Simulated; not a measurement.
# Tb2O2I2, a composed functional +U: a self-consistent calculation at fixed positions

Program: an electronic-structure code (development build), plane waves with its own PAW datasets. The cell is a known structure type with other elements put in, at an estimated volume. It was generated, and needn't be a real material.

## Input

Lengths are in Å, energies in eV and positions fractional. Keys for the starting density, mixing and convergence are left out.

```yaml
crystal:
  lattice:
    - [4.091055, 0.0, 0.0]
    - [0.0, 4.091055, 0.0]
    - [0.0, 0.0, 9.009403]
  atoms:
    - { symbol: Tb, position: [0.0, 0.5, 0.135] }
    - { symbol: Tb, position: [0.5, 0.0, 0.865] }
    - { symbol: O, position: [0.0, 0.0, 0.0] }
    - { symbol: O, position: [0.5, 0.5, 0.0] }
    - { symbol: I, position: [0.0, 0.5, 0.66] }
    - { symbol: I, position: [0.5, 0.0, 0.34] }
kpoints:
  mp_grid: { grid: [5, 5, 2], shift: [0.5, 0.5, 0.5] }
magnetization:
  spin_polarized: false
scf:
  occupations: { method: fermi_dirac }
hamiltonian:
  pseudopotentials: { kind: paw }
  xc:
    exchange: { pbe: { weight: 1.0, kappa: 0.58, mu: 0.1175 } }
    correlation: pbe
  hubbard:
    projectors: all-electron-ortho-atomic
    sites: [{ species: Tb, l: f, u_eff: 4.02 }]
basis:
  ecutwfc: 420
```

## Result

- Free energy: -35569.9424 eV per cell, -5928.3237 eV per atom (its zero depends on the PAW datasets)
- Energy extrapolated to zero smearing: -35569.9331 eV per cell
- Valence electrons: 84
- k-points at the start of the run: 25 (the crystal's symmetry wasn't imposed)
- Spin: not polarised

Electrons near each atom are the smooth valence density's integral over a sphere (radii in Å: Tb 1.40, O 0.95, I 1.40). The spheres may overlap, only waves up to 11 Å⁻¹ are summed, and the values aren't ionic charges.

| Atom | Electrons |
|---|---|
| Tb 1 | 16.66 |
| Tb 2 | 16.66 |
| O 3 | 5.60 |
| O 4 | 5.60 |
| I 5 | 15.08 |
| I 6 | 15.08 |

Eigenvalues of the Hubbard occupation matrices (for one spin):

- Tb 1 4f: 0.03 0.04 0.05 1.00 1.00 1.00 1.00
- Tb 2 4f: 0.03 0.04 0.05 1.00 1.00 1.00 1.00

Long-wave Fourier components of the smooth valence density, as its integral over the cell times exp(-iG·r), in electrons:

| h k l | d, Å | Re | Im |
|---|---|---|---|
| 0 0 1 | 9.009 | 18.0 | 0.00 |
| 0 0 2 | 4.505 | -4.02 | 0.00 |
| 0 1 1 | 3.725 | -0.02 | -0.30 |
| 0 1 -1 | 3.725 | 0.02 | 0.30 |
| 1 0 1 | 3.725 | 0.00 | 0.30 |
| 1 0 -1 | 3.725 | 0.00 | -0.30 |
| 0 1 2 | 3.029 | -0.03 | 41.5 |
| 0 1 -2 | 3.029 | 0.03 | -41.5 |
| 1 0 2 | 3.029 | 0.00 | -41.5 |
| 1 0 -2 | 3.029 | 0.00 | 41.5 |
| 0 0 3 | 3.003 | 9.95 | 0.00 |
| 1 1 0 | 2.893 | -33.0 | -0.03 |
| 1 -1 0 | 2.893 | -33.0 | 0.03 |
| 1 1 1 | 2.754 | 4.26 | -0.02 |

This state isn't known to be the ground state.
